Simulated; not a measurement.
# I2Zr, a composed functional: a self-consistent calculation at fixed positions

Program: an electronic-structure code (development build), plane waves with its own PAW datasets. The cell is a known structure type with other elements put in, then strained and with its atoms displaced. It was generated, and needn't be a real material.

## Input

Lengths are in Å, energies in eV and positions fractional. Keys for the starting density, mixing and convergence are left out.

```yaml
crystal:
  lattice:
    - [3.967101, 0.123508, 0.039212]
    - [-1.876589, 3.451178, -0.006613]
    - [0.070147, 0.026839, 7.114861]
  atoms:
    - { symbol: I, position: [0.354466, 0.666189, 0.268528] }
    - { symbol: I, position: [0.703398, 0.371372, 0.761571] }
    - { symbol: Zr, position: [0.963204, 0.034255, 0.984944] }
kpoints:
  mp_grid: { grid: [5, 5, 3], shift: [0.0, 0.5, 0.0] }
magnetization:
  spin_polarized: false
scf:
  occupations: { method: fermi_dirac }
  lower_state_search: "off"
hamiltonian:
  pseudopotentials: { kind: paw }
  xc: { exchange: { rpw86: 0.24, pbe: 0.76 }, correlation: pbe }
basis:
  ecutwfc: 420
```

## Result

- Free energy: -19245.7818 eV per cell, -6415.2606 eV per atom (its zero depends on the PAW datasets)
- Energy extrapolated to zero smearing: -19245.7423 eV per cell
- Valence electrons: 46
- k-points at the start of the run: 38
- Spin: not polarised

Electrons near each atom are the smooth valence density's integral over a sphere (radii in Å: I 1.40, Zr 1.40). The spheres may overlap, only waves up to 11 Å⁻¹ are summed, and the values aren't ionic charges.

| Atom | Electrons |
|---|---|
| I 1 | 15.12 |
| I 2 | 15.26 |
| Zr 3 | 10.09 |

Long-wave Fourier components of the smooth valence density, as the integral over the cell of the density times exp(-iG·r), in electrons:

| h k l | d, Å | Re | Im |
|---|---|---|---|
| 0 0 1 | 7.114 | 9.60 | 1.01 |
| 0 0 2 | 3.557 | -15.7 | 5.73 |
| 1 0 0 | 3.544 | -3.49 | 3.52 |
| 0 1 0 | 3.508 | -6.80 | 0.14 |
| 1 -1 0 | 3.362 | -3.61 | 3.53 |
| 1 0 1 | 3.198 | -12.0 | 7.21 |
| 0 1 1 | 3.154 | 22.9 | -4.31 |
| 1 0 -1 | 3.146 | 25.0 | -0.80 |
| 0 1 -1 | 3.138 | -10.6 | -1.53 |
| 1 -1 1 | 3.055 | 23.5 | 0.25 |
| 1 -1 -1 | 3.024 | -12.5 | 1.56 |
| 1 0 2 | 2.537 | 12.2 | -1.12 |
| 0 1 2 | 2.506 | 13.8 | -3.00 |
| 0 1 -2 | 2.489 | 14.9 | -1.06 |

This state isn't known to be the ground state.
